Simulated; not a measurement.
# MnNi4Sn2, r2SCAN: a self-consistent calculation at fixed positions

Program: an electronic-structure code (development build), plane waves with its own PAW datasets. The cell is a crystal's, with a point defect. It was generated, and needn't be a real material.

## Input

Lengths are in Å, energies in eV and positions fractional. Keys for the starting density, mixing and convergence are left out.

```yaml
crystal:
  lattice:
    - [-2.984143, -0.018895, 3.111102]
    - [3.026776, -0.113861, 3.153735]
    - [-0.094966, 6.068338, -0.132756]
  atoms:
    - { symbol: Mn, position: [0.487263, 0.494148, 0.025171] }
    - { symbol: Ni, position: [0.978864, 0.500959, 0.281035] }
    - { symbol: Ni, position: [0.47674, 0.023174, 0.73125] }
    - { symbol: Ni, position: [0.025827, 0.505219, 0.749562] }
    - { symbol: Ni, position: [0.433209, 0.995191, 0.230353] }
    - { symbol: Sn, position: [0.016334, 0.991262, 0.012916] }
    - { symbol: Sn, position: [0.491924, 0.477833, 0.510649] }
kpoints:
  mp_grid: { grid: [4, 4, 3], shift: [0.0, 0.0, 0.0] }
magnetization:
  spin_polarized: false
scf:
  occupations: { method: fermi_dirac, width: 0.1431 }
  lower_state_search: "off"
hamiltonian:
  pseudopotentials: { kind: paw }
  xc: r2scan
basis:
  ecutwfc: 500
```

## Result

- Free energy: -39359.3636 eV per cell, -5622.7662 eV per atom (its zero depends on the PAW datasets)
- Energy extrapolated to zero smearing: -39359.0146 eV per cell
- Valence electrons: 115
- k-points at the start of the run: 26
- Spin: not polarised

Electrons near each atom are the smooth valence density's integral over a sphere (radii in Å: Mn 1.40, Ni 1.38, Sn 1.40). The spheres may overlap, only waves up to 11 Å⁻¹ are summed, and the values aren't ionic charges.

| Atom | Electrons |
|---|---|
| Mn 1 | 14.38 |
| Ni 2 | 17.55 |
| Ni 3 | 17.53 |
| Ni 4 | 17.57 |
| Ni 5 | 17.79 |
| Sn 6 | 12.48 |
| Sn 7 | 12.52 |

Long-wave Fourier components of the smooth valence density, as its integral over the cell times exp(-iG·r), in electrons:

| h k l | d, Å | Re | Im |
|---|---|---|---|
| 0 0 1 | 6.062 | 10.1 | -1.97 |
| 0 1 0 | 4.363 | -12.5 | -2.54 |
| 1 0 0 | 4.307 | -11.1 | -11.7 |
| 0 1 -1 | 3.632 | 8.08 | 1.67 |
| 1 0 -1 | 3.523 | 4.04 | -1.77 |
| 1 0 1 | 3.499 | 4.55 | -2.73 |
| 0 1 1 | 3.457 | 12.1 | 1.68 |
| 1 1 0 | 3.130 | -26.5 | -2.67 |
| 0 0 2 | 3.031 | -26.8 | -7.18 |
| 1 -1 0 | 3.004 | -26.1 | -10.8 |
| 1 1 -1 | 2.831 | 22.5 | 2.04 |
| 1 1 1 | 2.734 | 2.44 | -4.10 |
| 1 -1 1 | 2.726 | 7.32 | -2.26 |
| 1 -1 -1 | 2.659 | 16.3 | 2.36 |

This state isn't known to be the ground state.
